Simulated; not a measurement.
# Hg2Bi2Ba2, r2SCAN: a self-consistent calculation at fixed positions

Program: an electronic-structure code (development build), plane waves with its own PAW datasets. The cell is a known structure type with other elements put in, at an estimated volume. It was generated, and needn't be a real material.

## Input

Lengths are in Å, energies in eV and positions fractional. Keys for the starting density, mixing and convergence are left out.

```yaml
crystal:
  lattice:
    - [4.917903, 0.0, 0.0]
    - [-2.458952, 4.259033, 0.0]
    - [0.0, 0.0, 9.821238]
  atoms:
    - { symbol: Hg, position: [0.3333, 0.6667, 0.75] }
    - { symbol: Hg, position: [0.6666, 0.3333, 0.25] }
    - { symbol: Bi, position: [0.3333, 0.6667, 0.25] }
    - { symbol: Bi, position: [0.6666, 0.3333, 0.75] }
    - { symbol: Ba, position: [0.0, 0.0, 0.0] }
    - { symbol: Ba, position: [0.0, 0.0, 0.5] }
kpoints:
  mp_grid: { grid: [4, 4, 2], shift: [0.0, 0.0, 0.0] }
magnetization:
  spin_polarized: false
scf:
  occupations: { method: fermi_dirac }
  lower_state_search: "off"
hamiltonian:
  pseudopotentials: { kind: paw }
  xc: r2scan
basis:
  ecutwfc: 500
```

## Result

- Free energy: -64410.6205 eV per cell, -10735.1034 eV per atom (its zero depends on the PAW datasets)
- Energy extrapolated to zero smearing: -64410.5356 eV per cell
- Valence electrons: 90
- k-points at the start of the run: 14
- Spin: not polarised

Electrons near each atom are the smooth valence density's integral over a sphere (radii in Å: Hg 1.40, Bi 1.40, Ba 1.40). The spheres may overlap, only waves up to 11 Å⁻¹ are summed, and the values aren't ionic charges.

| Atom | Electrons |
|---|---|
| Hg 1 | 18.70 |
| Hg 2 | 18.70 |
| Bi 3 | 12.98 |
| Bi 4 | 12.98 |
| Ba 5 | 7.34 |
| Ba 6 | 7.34 |

Long-wave Fourier components of the smooth valence density, as its integral over the cell times exp(-iG·r), in electrons:

| h k l | d, Å | Re | Im |
|---|---|---|---|
| 0 0 2 | 4.911 | -43.7 | 0.00 |
| 0 1 0 | 4.259 | -15.3 | 0.00 |
| 1 -1 0 | 4.259 | -15.3 | -0.01 |
| 1 0 0 | 4.259 | -15.3 | -0.01 |
| 0 1 1 | 3.907 | -8.47 | 0.00 |
| 0 1 -1 | 3.907 | 8.47 | 0.00 |
| 1 0 1 | 3.907 | 8.47 | 0.00 |
| 1 0 -1 | 3.907 | -8.47 | 0.00 |
| 1 -1 1 | 3.907 | -8.47 | 0.00 |
| 1 -1 -1 | 3.907 | 8.47 | 0.00 |
| 0 1 2 | 3.217 | 29.3 | 0.00 |
| 0 1 -2 | 3.217 | 29.3 | 0.00 |
| 1 0 2 | 3.217 | 29.3 | 0.01 |
| 1 0 -2 | 3.217 | 29.3 | 0.01 |

This state isn't known to be the ground state.
